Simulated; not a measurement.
# Fe2S4, a composed functional: a self-consistent calculation at fixed positions

Program: an electronic-structure code (development build), plane waves with its own PAW datasets. The cell is strained, with displaced atoms. It was generated, and needn't be a real material.

## Input

Lengths are in Å, energies in eV and positions fractional. Keys for the starting density, mixing and convergence are left out.

```yaml
crystal:
  lattice:
    - [4.369647, 0.040347, -0.114109]
    - [0.049243, 5.361194, -0.051884]
    - [-0.086941, -0.032389, 3.334371]
  atoms:
    - { symbol: Fe, position: [0.006542, 0.028772, 0.995118] }
    - { symbol: Fe, position: [0.488034, 0.511726, 0.521942] }
    - { symbol: S, position: [0.190404, 0.403331, 0.933187] }
    - { symbol: S, position: [0.823256, 0.651063, 0.981963] }
    - { symbol: S, position: [0.734834, 0.109527, 0.479467] }
    - { symbol: S, position: [0.335147, 0.902986, 0.487792] }
kpoints:
  mp_grid: { grid: [3, 2, 4], shift: [0, 0, 0] }
magnetization:
  spin_polarized: false
scf:
  occupations: { method: methfessel_paxton, width: 0.0438 }
hamiltonian:
  pseudopotentials: { kind: paw }
  xc:
    exchange: pbe
    correlation: pbe
    exx: { coeff: 0.384, omega: 0.253 }
basis:
  ecutwfc: 420
```

## Result

The hybrid ran on the mesh above. Its free energy and density were then corrected to a 4×4×5 mesh, by adding the change that a PBE run showed between the two meshes.

- Free energy: -12569.2180 eV per cell, -2094.8697 eV per atom (its zero depends on the PAW datasets)
- Valence electrons: 56
- k-points at the start of the run: 14
- Spin: not polarised

Electrons near each atom are the smooth valence density's integral over a sphere (radii in Å: Fe 1.40, S 1.32). The spheres may overlap, only waves up to 11 Å⁻¹ are summed, and the values aren't ionic charges.

| Atom | Electrons |
|---|---|
| Fe 1 | 16.99 |
| Fe 2 | 16.54 |
| S 3 | 5.90 |
| S 4 | 5.75 |
| S 5 | 5.91 |
| S 6 | 5.76 |

Long-wave Fourier components of the smooth valence density, as its integral over the cell times exp(-iG·r), in electrons:

| h k l | d, Å | Re | Im |
|---|---|---|---|
| 0 1 0 | 5.360 | 0.65 | -0.69 |
| 1 0 0 | 4.365 | 0.86 | -1.18 |
| 1 1 0 | 3.414 | 20.7 | -1.98 |
| 1 -1 0 | 3.356 | 21.4 | 4.70 |
| 0 0 1 | 3.330 | -0.10 | 3.00 |
| 0 1 -1 | 2.853 | 15.0 | 0.48 |
| 0 1 1 | 2.805 | 15.4 | -4.49 |
| 1 0 -1 | 2.717 | 23.6 | 0.88 |
| 0 2 0 | 2.680 | 21.8 | -5.52 |
| 1 0 1 | 2.584 | 24.1 | -0.49 |
| 1 1 -1 | 2.449 | -3.79 | -2.23 |
| 1 -1 -1 | 2.398 | 4.35 | -2.67 |
| 1 -1 1 | 2.331 | 2.78 | 1.62 |
| 1 1 1 | 2.324 | -3.63 | -0.49 |

This state isn't known to be the ground state.
